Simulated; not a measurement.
# Rb3P6Tl, r2SCAN: a self-consistent calculation at fixed positions

Program: an electronic-structure code (development build), plane waves with its own PAW datasets. The cell is a known structure type with other elements put in, at an estimated volume. It was generated, and needn't be a real material.

## Input

Lengths are in Å, energies in eV and positions fractional. Keys for the starting density, mixing and convergence are left out.

```yaml
crystal:
  lattice:
    - [0.0, 6.889665, 0.0]
    - [6.889665, 0.0, 0.0]
    - [3.444832, 3.444832, -4.974697]
  atoms:
    - { symbol: Rb, position: [0.5, 0.5, 0.0] }
    - { symbol: P, position: [0.21, 0.21, 0.58] }
    - { symbol: P, position: [0.79, 0.79, 0.42] }
    - { symbol: Rb, position: [0.75, 0.25, 0.5] }
    - { symbol: Rb, position: [0.25, 0.75, 0.5] }
    - { symbol: P, position: [0.0, 0.29, 0.0] }
    - { symbol: P, position: [0.29, 0.0, 0.0] }
    - { symbol: P, position: [0.0, 0.71, 0.0] }
    - { symbol: P, position: [0.71, 0.0, 0.0] }
    - { symbol: Tl, position: [0.0, 0.0, 0.0] }
kpoints:
  mp_grid: { grid: [3, 3, 4], shift: [0.0, 0.0, 0.5] }
magnetization:
  spin_polarized: false
scf:
  occupations: { method: cold, width: 0.0103 }
  lower_state_search: "off"
hamiltonian:
  pseudopotentials: { kind: paw }
  xc: r2scan
total_charge: -1
basis:
  ecutwfc: 500
```

## Result

- Free energy: -25815.8172 eV per cell, -2581.5817 eV per atom (its zero depends on the PAW datasets)
- Energy extrapolated to zero smearing: -25815.8172 eV per cell
- Valence electrons: 71
- k-points at the start of the run: 12
- Spin: not polarised

Electrons near each atom are the smooth valence density's integral over a sphere (radii in Å: Rb 1.40, P 1.39, Tl 1.40). The spheres may overlap, only waves up to 11 Å⁻¹ are summed, and the values aren't ionic charges.

| Atom | Electrons |
|---|---|
| Rb 1 | 7.54 |
| P 2 | 4.86 |
| P 3 | 4.86 |
| Rb 4 | 7.64 |
| Rb 5 | 7.64 |
| P 6 | 5.12 |
| P 7 | 5.12 |
| P 8 | 5.12 |
| P 9 | 5.12 |
| Tl 10 | 13.95 |

Long-wave Fourier components of the smooth valence density, as its integral over the cell times exp(-iG·r), in electrons:

| h k l | d, Å | Re | Im |
|---|---|---|---|
| 0 1 1 | 5.664 | 11.2 | 0.00 |
| 1 0 1 | 5.664 | 11.2 | 0.00 |
| 0 1 0 | 5.664 | 11.2 | 0.00 |
| 1 0 0 | 5.664 | 11.2 | 0.00 |
| 0 0 1 | 4.975 | 11.2 | 0.00 |
| 1 -1 0 | 4.872 | 6.74 | 0.00 |
| 1 1 1 | 4.872 | 6.75 | 0.00 |
| 1 1 0 | 3.481 | 16.1 | 0.00 |
| 1 1 2 | 3.481 | 16.1 | 0.00 |
| 1 -1 1 | 3.481 | 16.1 | 0.00 |
| 1 -1 -1 | 3.481 | 16.1 | 0.00 |
| 0 2 1 | 3.445 | 27.4 | 0.00 |
| 2 0 1 | 3.445 | 27.4 | 0.00 |
| 0 1 2 | 2.988 | 2.71 | 0.00 |

This state isn't known to be the ground state.
